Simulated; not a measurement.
# Cu2C2O6, a composed functional: a self-consistent calculation at fixed positions

Program: an electronic-structure code (development build), plane waves with its own PAW datasets. The cell matches entry 9000104 of the Crystallography Open Database, at 1.000 times its volume per atom.

## Input

Lengths are in Å, energies in eV and positions fractional. Keys for the starting density, mixing and convergence are left out.

```yaml
crystal:
  lattice:
    - [2.39766855, 1.38429864, 5.1592868]
    - [-2.39766855, 1.38429864, 5.1592868]
    - [0.0, -2.76858728, 5.1592868]
  atoms:
    - { symbol: Cu, position: [0.0, 0.0, 0.0] }
    - { symbol: Cu, position: [0.5, 0.5, 0.5] }
    - { symbol: C, position: [0.25, 0.25, 0.25] }
    - { symbol: C, position: [0.75, 0.75, 0.75] }
    - { symbol: O, position: [0.5181, 0.9819, 0.25] }
    - { symbol: O, position: [0.25, 0.5181, 0.9819] }
    - { symbol: O, position: [0.9819, 0.25, 0.5181] }
    - { symbol: O, position: [0.4819, 0.0181, 0.75] }
    - { symbol: O, position: [0.75, 0.4819, 0.0181] }
    - { symbol: O, position: [0.0181, 0.75, 0.4819] }
kpoints:
  mp_grid: { grid: [5, 5, 5], shift: [0.0, 0.0, 0.0] }
magnetization:
  spin_polarized: false
scf:
  occupations: { method: fermi_dirac, width: 0.0107 }
  lower_state_search: "off"
hamiltonian:
  pseudopotentials: { kind: paw }
  xc: { exchange: slater, correlation: pbe }
basis:
  ecutwfc: 420
```

## Result

- Free energy: -16802.1681 eV per cell, -1680.2168 eV per atom (its zero depends on the PAW datasets)
- Energy extrapolated to zero smearing: -16802.1664 eV per cell
- Valence electrons: 82
- k-points at the start of the run: 19
- Spin: not polarised

Electrons near each atom are the smooth valence density's integral over a sphere (radii in Å: Cu 1.40, C 1.06, O 0.95). The spheres may overlap, only waves up to 11 Å⁻¹ are summed, and the values aren't ionic charges.

| Atom | Electrons |
|---|---|
| Cu 1 | 18.27 |
| Cu 2 | 18.27 |
| C 3 | 5.97 |
| C 4 | 5.97 |
| O 5 | 5.84 |
| O 6 | 5.84 |
| O 7 | 5.84 |
| O 8 | 5.84 |
| O 9 | 5.84 |
| O 10 | 5.84 |

Long-wave Fourier components of the smooth valence density, as the integral over the cell of the density times exp(-iG·r), in electrons:

| h k l | d, Å | Re | Im |
|---|---|---|---|
| 1 1 0 | 3.659 | 18.8 | 0.00 |
| 0 1 1 | 3.659 | 18.8 | 0.00 |
| 1 0 1 | 3.659 | 18.8 | 0.00 |
| 1 2 1 | 2.831 | 38.3 | 0.00 |
| 2 1 1 | 2.831 | 38.3 | 0.00 |
| 1 1 2 | 2.831 | 38.3 | 0.00 |
| 0 1 -1 | 2.398 | 19.9 | 0.00 |
| 1 0 -1 | 2.398 | 19.9 | 0.00 |
| 1 -1 0 | 2.398 | 19.9 | 0.00 |
| 1 2 0 | 2.174 | -14.6 | 0.00 |
| 2 1 0 | 2.174 | 14.6 | 0.00 |
| 0 2 1 | 2.174 | 14.6 | 0.00 |
| 2 0 1 | 2.174 | -14.6 | 0.00 |
| 0 1 2 | 2.174 | -14.6 | 0.00 |

This state isn't known to be the ground state.
